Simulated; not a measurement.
# Ge2Ru2YbSnAuMg, PBE: a self-consistent calculation at fixed positions

Program: an electronic-structure code (development build), plane waves with its own PAW datasets. The cell is a stack of two films. It was generated, and needn't be a real material.

## Input

Lengths are in Å, energies in eV and positions fractional. Keys for the starting density, mixing and convergence are left out.

```yaml
crystal:
  lattice:
    - [4.409228, -0.009519, 0.010073]
    - [2.214682, -4.659299, 0.004743]
    - [0.019173, 0.000529, 8.403438]
  atoms:
    - { symbol: Ge, position: [0.908315, 0.65407, 0.270819] }
    - { symbol: Ge, position: [0.101279, 0.251946, 0.360003] }
    - { symbol: Ru, position: [0.282282, 0.848574, 0.152951] }
    - { symbol: Ru, position: [0.668387, 0.002005, 0.463299] }
    - { symbol: Yb, position: [0.573777, 0.205424, 0.085367] }
    - { symbol: Sn, position: [0.80837, 0.302021, 0.66367] }
    - { symbol: Au, position: [0.164904, 0.619503, 0.769145] }
    - { symbol: Mg, position: [0.528103, 0.913553, 0.838603] }
kpoints:
  mp_grid: { grid: [5, 4, 2], shift: [0.0, 0.0, 0.5] }
magnetization:
  spin_polarized: true
scf:
  occupations: { method: fermi_dirac }
hamiltonian:
  pseudopotentials: { kind: paw }
  xc: pbe
basis:
  ecutwfc: 420
```

## Result

- Free energy: -55236.7314 eV per cell, -6904.5914 eV per atom (its zero depends on the PAW datasets)
- Energy extrapolated to zero smearing: -55236.6042 eV per cell
- Valence electrons: 127
- k-points at the start of the run: 20
- Spin: collinear, with every site's spin moment under 0.01 μB

Electrons near each atom are the smooth valence density's integral over a sphere (radii in Å: Ge 1.40, Ru 1.40, Yb 1.40, Sn 1.40, Au 1.40, Mg 1.40). The spheres may overlap, only waves up to 11 Å⁻¹ are summed, and the values aren't ionic charges.

| Atom | Electrons |
|---|---|
| Ge 1 | 13.65 |
| Ge 2 | 13.51 |
| Ru 3 | 15.15 |
| Ru 4 | 15.15 |
| Yb 5 | 22.16 |
| Sn 6 | 12.29 |
| Au 7 | 17.85 |
| Mg 8 | 9.06 |

Long-wave Fourier components of the smooth valence density, as its integral over the cell times exp(-iG·r), in electrons:

| h k l | d, Å | Re | Im |
|---|---|---|---|
| 0 0 1 | 8.403 | 3.72 | -13.9 |
| 0 1 0 | 4.654 | 11.5 | -6.31 |
| 0 0 2 | 4.202 | -19.7 | -7.24 |
| 0 1 -1 | 4.072 | 7.74 | 16.6 |
| 0 1 1 | 4.071 | -4.18 | -7.96 |
| 1 1 0 | 3.991 | -7.77 | 20.5 |
| 1 0 0 | 3.978 | -3.85 | 4.92 |
| 1 1 1 | 3.611 | 7.07 | 20.0 |
| 1 0 1 | 3.601 | -20.1 | -11.4 |
| 1 1 -1 | 3.600 | 14.1 | -1.97 |
| 1 0 -1 | 3.590 | -22.4 | -10.0 |
| 0 1 -2 | 3.119 | 33.0 | -21.6 |
| 0 1 2 | 3.119 | 10.5 | -23.5 |
| 1 1 2 | 2.900 | 7.76 | -21.1 |

This state isn't known to be the ground state.
